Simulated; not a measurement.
# Na8Co2O6, PBE +U: a self-consistent calculation at fixed positions

Program: an electronic-structure code (development build), plane waves with its own PAW datasets. The cell is strained, with displaced atoms. It was generated, and needn't be a real material.

## Input

Lengths are in Å, energies in eV and positions fractional. Keys for the starting density, mixing and convergence are left out.

```yaml
crystal:
  lattice:
    - [8.240239, -0.001889, 0.019917]
    - [-2.281323, 5.869747, -0.001426]
    - [0.013902, -2.887771, 5.015007]
  atoms:
    - { symbol: Na, position: [0.303353, 0.880271, 0.719071] }
    - { symbol: Na, position: [0.068975, 0.673807, 0.221996] }
    - { symbol: Na, position: [0.206143, 0.282095, 0.671865] }
    - { symbol: Co, position: [0.001311, 0.974274, 0.002658] }
    - { symbol: O, position: [0.859701, 0.663755, 0.022374] }
    - { symbol: O, position: [0.531492, 0.880737, 0.539134] }
    - { symbol: O, position: [0.060722, 0.27394, 0.254251] }
    - { symbol: Na, position: [0.814383, 0.829339, 0.429345] }
    - { symbol: Na, position: [0.598085, 0.675485, 0.771158] }
    - { symbol: Na, position: [0.386585, 0.458969, 0.194167] }
    - { symbol: Na, position: [0.721317, 0.292374, 0.965604] }
    - { symbol: O, position: [0.34177, 0.65535, 0.007634] }
    - { symbol: O, position: [0.06547, 0.973984, 0.698396] }
    - { symbol: O, position: [0.577618, 0.311731, 0.298957] }
    - { symbol: Na, position: [0.865476, 0.43538, 0.538892] }
    - { symbol: Co, position: [0.495637, 0.993731, 0.322822] }
kpoints:
  mp_grid: { grid: [3, 4, 4], shift: [0.0, 0.5, 0.0] }
magnetization:
  spin_polarized: false
scf:
  occupations: { method: fermi_dirac }
  lower_state_search: "off"
hamiltonian:
  pseudopotentials: { kind: paw }
  xc: pbe
  hubbard:
    projectors: all-electron-ortho-atomic
    sites:
      - { species: Co, l: d, u_eff: 4.85 }
      - { species: O, l: p, u_eff: 4.17 }
basis:
  ecutwfc: 420
```

## Result

- Free energy: -25534.5492 eV per cell, -1595.9093 eV per atom (its zero depends on the PAW datasets)
- Energy extrapolated to zero smearing: -25534.4165 eV per cell
- Valence electrons: 142
- k-points at the start of the run: 24
- Spin: not polarised

Electrons near each atom are the smooth valence density's integral over a sphere (radii in Å: Na 1.40, Co 1.39, O 0.95). The spheres may overlap, only waves up to 11 Å⁻¹ are summed, and the values aren't ionic charges.

| Atom | Electrons |
|---|---|
| Na 1 | 8.44 |
| Na 2 | 8.51 |
| Na 3 | 8.74 |
| Co 4 | 17.77 |
| O 5 | 5.71 |
| O 6 | 5.72 |
| O 7 | 5.75 |
| Na 8 | 8.49 |
| Na 9 | 8.29 |
| Na 10 | 8.55 |
| Na 11 | 8.54 |
| O 12 | 5.65 |
| O 13 | 5.73 |
| O 14 | 5.64 |
| Na 15 | 8.31 |
| Co 16 | 17.07 |

Eigenvalues of the Hubbard occupation matrices (for one spin):

- Co 4 3d: 0.27 0.62 0.89 0.99 0.99
- O 5 2p: 0.85 0.90 0.94
- O 6 2p: 0.85 0.88 0.93
- O 7 2p: 0.80 0.85 0.94
- O 12 2p: 0.82 0.92 0.93
- O 13 2p: 0.83 0.90 0.94
- O 14 2p: 0.86 0.89 0.92
- Co 16 3d: 0.21 0.69 0.89 0.99 0.99

Long-wave Fourier components of the smooth valence density, as its integral over the cell times exp(-iG·r), in electrons:

| h k l | d, Å | Re | Im |
|---|---|---|---|
| 1 0 0 | 7.526 | 1.58 | 0.42 |
| 1 -1 0 | 5.345 | 3.15 | -4.80 |
| 0 1 0 | 5.088 | 14.4 | 12.6 |
| 0 1 -1 | 5.044 | 0.55 | -0.84 |
| 0 0 1 | 5.017 | 3.52 | -11.7 |
| 1 -1 1 | 4.650 | 14.4 | 9.48 |
| 1 0 -1 | 4.621 | 11.9 | -9.92 |
| 2 -1 0 | 3.872 | 40.0 | -17.0 |
| 1 1 -1 | 3.844 | 7.81 | 0.45 |
| 1 0 1 | 3.836 | 18.2 | 3.98 |
| 2 0 0 | 3.763 | 22.9 | 1.97 |
| 1 1 0 | 3.591 | 0.80 | -5.94 |
| 2 -1 1 | 3.361 | 19.5 | -16.9 |
| 2 0 -1 | 3.348 | -3.96 | 27.8 |

This state isn't known to be the ground state.
